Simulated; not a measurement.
# CNIH2, a composed functional: a self-consistent calculation at fixed positions

Program: an electronic-structure code (development build), plane waves with its own PAW datasets. The system is an isolated atom, molecule or cluster in a periodic box.

## Input

Lengths are in Å, energies in eV and positions fractional. Keys for the starting density, mixing and convergence are left out.

```yaml
crystal:
  lattice:
    - [9.613523, 0.0, 0.0]
    - [0.0, 11.012451, 0.0]
    - [0.0, 0.0, 11.104162]
  atoms:
    - { symbol: C, position: [0.525899251, 0.546758178, 0.536293598] }
    - { symbol: "N", position: [0.545198012, 0.626013067, 0.446377535] }
    - { symbol: I, position: [0.428408285, 0.373986933, 0.515967913] }
    - { symbol: H, position: [0.571591715, 0.561506315, 0.629101886] }
    - { symbol: H, position: [0.514084117, 0.607755277, 0.370898114] }
kpoints:
  mp_grid: { grid: [1, 1, 1], shift: [0.0, 0.0, 0.0] }
magnetization:
  spin_polarized: true
scf:
  occupations: { method: fermi_dirac }
hamiltonian:
  pseudopotentials: { kind: paw }
  xc: { exchange: { slater: 0.52, b88: 0.48 }, correlation: vwn5 }
total_charge: -1
basis:
  ecutwfc: 420
```

## Result

- Free energy: -8135.7271 eV per cell, -1627.1454 eV per atom (its zero depends on the PAW datasets)
- Energy extrapolated to zero smearing: -8135.6278 eV per cell
- Valence electrons: 29
- k-points at the start of the run: 1
- Spin: collinear
- Total spin moment of the cell: about -0.5 μB

Electrons near each atom are the smooth valence density's integral over a sphere (radii in Å: C 1.06, N 1.02, I 1.40, H 0.66). The spheres may overlap, only waves up to 11 Å⁻¹ are summed, and the values aren't ionic charges. The spin moments are the program's own, from other spheres that don't overlap.

| Atom | Electrons | Spin moment, μB |
|---|---|---|
| C 1 | 4.34 | -0.06 |
| N 2 | 5.38 | -0.03 |
| I 3 | 15.16 | -0.01 |
| H 4 | 0.81 | 0.00 |
| H 5 | 1.18 | 0.00 |

Long-wave Fourier components of the smooth valence density, as its integral over the cell times exp(-iG·r), in electrons:

| h k l | d, Å | Re | Im |
|---|---|---|---|
| 0 0 1 | 11.104 | -26.1 | 0.88 |
| 0 1 0 | 11.012 | -20.3 | -6.01 |
| 1 0 0 | 9.614 | -24.8 | -4.49 |
| 0 1 1 | 7.819 | 20.9 | 5.18 |
| 0 1 -1 | 7.819 | 16.5 | 6.97 |
| 1 0 1 | 7.268 | 23.7 | 3.79 |
| 1 0 -1 | 7.268 | 22.1 | 5.09 |
| 1 1 0 | 7.242 | 11.6 | 7.50 |
| 1 -1 0 | 7.242 | 23.9 | -1.90 |
| 1 1 1 | 6.066 | -13.0 | -7.15 |
| 1 1 -1 | 6.066 | -8.21 | -8.13 |
| 1 -1 1 | 6.066 | -20.6 | 2.93 |
| 1 -1 -1 | 6.066 | -23.6 | 1.06 |
| 0 0 2 | 5.552 | 20.7 | -1.50 |

This state isn't known to be the ground state.
